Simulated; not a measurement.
# Gd4Mo2Si4P2, a composed functional: a self-consistent calculation at fixed positions

Program: an electronic-structure code (development build), plane waves with its own PAW datasets. The cell is a known structure type with other elements put in, then strained and with its atoms displaced. It was generated, and needn't be a real material.

## Input

Lengths are in Å, energies in eV and positions fractional. Keys for the starting density, mixing and convergence are left out.

```yaml
crystal:
  lattice:
    - [7.17666, 0.038432, 0.184661]
    - [0.038432, 6.94336, -0.186618]
    - [0.110937, -0.112112, 4.536684]
  atoms:
    - { symbol: Gd, position: [0.171104, 0.683108, 0.479725] }
    - { symbol: Gd, position: [0.335235, 0.18492, 0.500853] }
    - { symbol: Gd, position: [0.840118, 0.312674, 0.502438] }
    - { symbol: Gd, position: [0.681158, 0.821142, 0.476276] }
    - { symbol: Mo, position: [0.979077, 0.984728, 0.006488] }
    - { symbol: Mo, position: [0.490523, 0.481223, 0.989214] }
    - { symbol: Si, position: [0.392075, 0.903247, 0.996783] }
    - { symbol: Si, position: [0.127594, 0.372479, 0.977702] }
    - { symbol: Si, position: [0.644972, 0.128598, 0.046593] }
    - { symbol: Si, position: [0.869376, 0.628154, 0.013071] }
    - { symbol: P, position: [0.021343, 0.995931, 0.505783] }
    - { symbol: P, position: [0.527862, 0.508971, 0.504702] }
kpoints:
  mp_grid: { grid: [3, 3, 4], shift: [0.0, 0.0, 0.0] }
magnetization:
  spin_polarized: false
scf:
  occupations: { method: fermi_dirac }
  lower_state_search: "off"
hamiltonian:
  pseudopotentials: { kind: paw }
  xc:
    exchange: { pbe: { weight: 1.0, kappa: 0.985, mu: 0.2515 } }
    correlation: pbe
basis:
  ecutwfc: 420
```

## Result

- Free energy: -51531.9959 eV per cell, -4294.3330 eV per atom (its zero depends on the PAW datasets)
- Energy extrapolated to zero smearing: -51530.6776 eV per cell
- Valence electrons: 126
- k-points at the start of the run: 19
- Spin: not polarised

Electrons near each atom are the smooth valence density's integral over a sphere (radii in Å: Gd 1.40, Mo 1.40, Si 1.40, P 1.39). The spheres may overlap, only waves up to 11 Å⁻¹ are summed, and the values aren't ionic charges.

| Atom | Electrons |
|---|---|
| Gd 1 | 16.03 |
| Gd 2 | 16.05 |
| Gd 3 | 16.07 |
| Gd 4 | 16.10 |
| Mo 5 | 12.84 |
| Mo 6 | 12.77 |
| Si 7 | 3.25 |
| Si 8 | 3.30 |
| Si 9 | 3.47 |
| Si 10 | 3.35 |
| P 11 | 5.40 |
| P 12 | 5.31 |

Long-wave Fourier components of the smooth valence density, as its integral over the cell times exp(-iG·r), in electrons:

| h k l | d, Å | Re | Im |
|---|---|---|---|
| 1 0 0 | 7.170 | 1.22 | 1.85 |
| 0 1 0 | 6.936 | 1.05 | -0.82 |
| 1 1 0 | 5.017 | 11.6 | 5.01 |
| 1 -1 0 | 4.954 | 13.3 | -0.32 |
| 0 0 1 | 4.528 | -31.1 | -3.55 |
| 1 0 1 | 3.919 | -0.04 | 0.20 |
| 0 1 -1 | 3.885 | -3.70 | 1.59 |
| 1 0 -1 | 3.744 | -2.14 | 1.29 |
| 0 1 1 | 3.704 | 3.11 | -1.73 |
| 2 0 0 | 3.585 | -3.02 | 4.21 |
| 1 -1 1 | 3.469 | 20.0 | 1.05 |
| 0 2 0 | 3.468 | -9.35 | 3.74 |
| 1 1 -1 | 3.365 | 16.7 | 1.93 |
| 1 1 1 | 3.358 | 20.3 | 4.15 |

This state isn't known to be the ground state.
